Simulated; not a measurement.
# RuNbSn, a composed functional: a self-consistent calculation at fixed positions

Program: an electronic-structure code (development build), plane waves with its own PAW datasets. The cell is a known structure type with other elements put in, then strained and with its atoms displaced. It was generated, and needn't be a real material.

## Input

Lengths are in Å, energies in eV and positions fractional. Keys for the starting density, mixing and convergence are left out.

```yaml
crystal:
  lattice:
    - [0.020398, 2.904187, 3.015622]
    - [3.103612, -0.101467, 3.137487]
    - [3.06676, 2.989201, -0.064616]
  atoms:
    - { symbol: Ru, position: [0.539787, 0.506956, 0.482672] }
    - { symbol: Nb, position: [0.997958, 0.008894, 0.014933] }
    - { symbol: Sn, position: [0.265421, 0.246266, 0.279895] }
kpoints:
  mp_grid: { grid: [3, 3, 3], shift: [0, 0, 0] }
magnetization:
  spin_polarized: false
scf:
  occupations: { method: fermi_dirac }
hamiltonian:
  pseudopotentials: { kind: paw }
  xc:
    exchange: pbe
    correlation: pbe
    exx: { coeff: 0.329, omega: 0.212 }
basis:
  ecutwfc: 420
```

## Result

The hybrid ran on the mesh above. Its free energy and density were then corrected to a 5×5×5 mesh, by adding the change that a PBE run showed between the two meshes.

- Free energy: -16463.1612 eV per cell, -5487.7204 eV per atom (its zero depends on the PAW datasets)
- Valence electrons: 43
- k-points at the start of the run: 14
- Spin: not polarised

Electrons near each atom are the smooth valence density's integral over a sphere (radii in Å: Ru 1.40, Nb 1.40, Sn 1.40). The spheres may overlap, only waves up to 11 Å⁻¹ are summed, and the values aren't ionic charges.

| Atom | Electrons |
|---|---|
| Ru 1 | 15.27 |
| Nb 2 | 11.27 |
| Sn 3 | 12.98 |

Long-wave Fourier components of the smooth valence density, as its integral over the cell times exp(-iG·r), in electrons:

| h k l | d, Å | Re | Im |
|---|---|---|---|
| 0 1 0 | 3.632 | -2.99 | -9.42 |
| 0 0 1 | 3.575 | -4.93 | -11.2 |
| 1 1 1 | 3.474 | -0.71 | 9.77 |
| 1 0 0 | 3.445 | -3.74 | -6.16 |
| 1 1 0 | 3.104 | 8.04 | -2.58 |
| 0 1 1 | 3.075 | 8.38 | 1.00 |
| 1 0 1 | 2.993 | 8.30 | 0.43 |
| 0 1 -1 | 2.224 | 17.0 | 0.40 |
| 1 2 1 | 2.205 | 16.6 | -3.74 |
| 1 0 -1 | 2.165 | 16.0 | -1.33 |
| 1 -1 0 | 2.150 | 16.2 | -1.74 |
| 1 1 2 | 2.140 | 15.5 | -3.89 |
| 2 1 1 | 2.092 | 14.7 | -5.04 |
| 1 2 0 | 1.907 | -1.36 | 6.19 |

This state isn't known to be the ground state.
